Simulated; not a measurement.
# Tl4I4F4, PBE: a self-consistent calculation at fixed positions

Program: an electronic-structure code (development build), plane waves with its own PAW datasets. The cell is a known structure type with other elements put in, then strained and with its atoms displaced. It was generated, and needn't be a real material.

## Input

Lengths are in Å, energies in eV and positions fractional. Keys for the starting density, mixing and convergence are left out.

```yaml
crystal:
  lattice:
    - [7.616998, 0.012383, -0.082363]
    - [0.007011, 4.496574, -0.003457]
    - [-0.096398, -0.007146, 8.870345]
  atoms:
    - { symbol: Tl, position: [0.728178, 0.742712, 0.370925] }
    - { symbol: Tl, position: [0.7698, 0.2379, 0.875904] }
    - { symbol: Tl, position: [0.224052, 0.749809, 0.127661] }
    - { symbol: Tl, position: [0.275219, 0.254357, 0.627583] }
    - { symbol: I, position: [0.023943, 0.23949, 0.325169] }
    - { symbol: I, position: [0.473549, 0.746649, 0.830949] }
    - { symbol: I, position: [0.527647, 0.25502, 0.167875] }
    - { symbol: I, position: [0.97126, 0.752745, 0.66307] }
    - { symbol: F, position: [0.635418, 0.24602, 0.565793] }
    - { symbol: F, position: [0.856395, 0.74154, 0.058763] }
    - { symbol: F, position: [0.146496, 0.26479, 0.936533] }
    - { symbol: F, position: [0.357155, 0.745855, 0.437087] }
kpoints:
  mp_grid: { grid: [3, 4, 2], shift: [0.5, 0.5, 0.5] }
magnetization:
  spin_polarized: false
scf:
  occupations: { method: fermi_dirac }
  lower_state_search: "off"
hamiltonian:
  pseudopotentials: { kind: paw }
  xc: pbe
basis:
  ecutwfc: 420
```

## Result

- Free energy: -79060.6818 eV per cell, -6588.3902 eV per atom (its zero depends on the PAW datasets)
- Energy extrapolated to zero smearing: -79060.5574 eV per cell
- Valence electrons: 148
- k-points at the start of the run: 12
- Spin: not polarised

Electrons near each atom are the smooth valence density's integral over a sphere (radii in Å: Tl 1.40, I 1.40, F 0.96). The spheres may overlap, only waves up to 11 Å⁻¹ are summed, and the values aren't ionic charges.

| Atom | Electrons |
|---|---|
| Tl 1 | 11.06 |
| Tl 2 | 11.05 |
| Tl 3 | 11.05 |
| Tl 4 | 11.04 |
| I 5 | 15.02 |
| I 6 | 15.01 |
| I 7 | 15.01 |
| I 8 | 15.01 |
| F 9 | 6.59 |
| F 10 | 6.59 |
| F 11 | 6.59 |
| F 12 | 6.59 |

Long-wave Fourier components of the smooth valence density, as its integral over the cell times exp(-iG·r), in electrons:

| h k l | d, Å | Re | Im |
|---|---|---|---|
| 0 0 1 | 8.869 | 0.45 | -0.47 |
| 1 0 0 | 7.616 | -0.47 | 0.39 |
| 1 0 -1 | 5.841 | -8.32 | 1.37 |
| 1 0 1 | 5.717 | -7.72 | -1.02 |
| 0 1 0 | 4.497 | -0.52 | 0.06 |
| 0 0 2 | 4.434 | -10.1 | -0.99 |
| 0 1 -1 | 4.013 | 7.65 | -1.09 |
| 0 1 1 | 4.008 | -9.11 | -0.73 |
| 1 1 0 | 3.877 | 1.10 | 1.60 |
| 1 0 -2 | 3.869 | 13.3 | 0.73 |
| 1 -1 0 | 3.867 | 1.39 | 0.06 |
| 2 0 0 | 3.808 | 7.63 | 0.18 |
| 1 0 2 | 3.796 | -13.2 | -0.43 |
| 1 1 -1 | 3.569 | 9.79 | 1.10 |

This state isn't known to be the ground state.
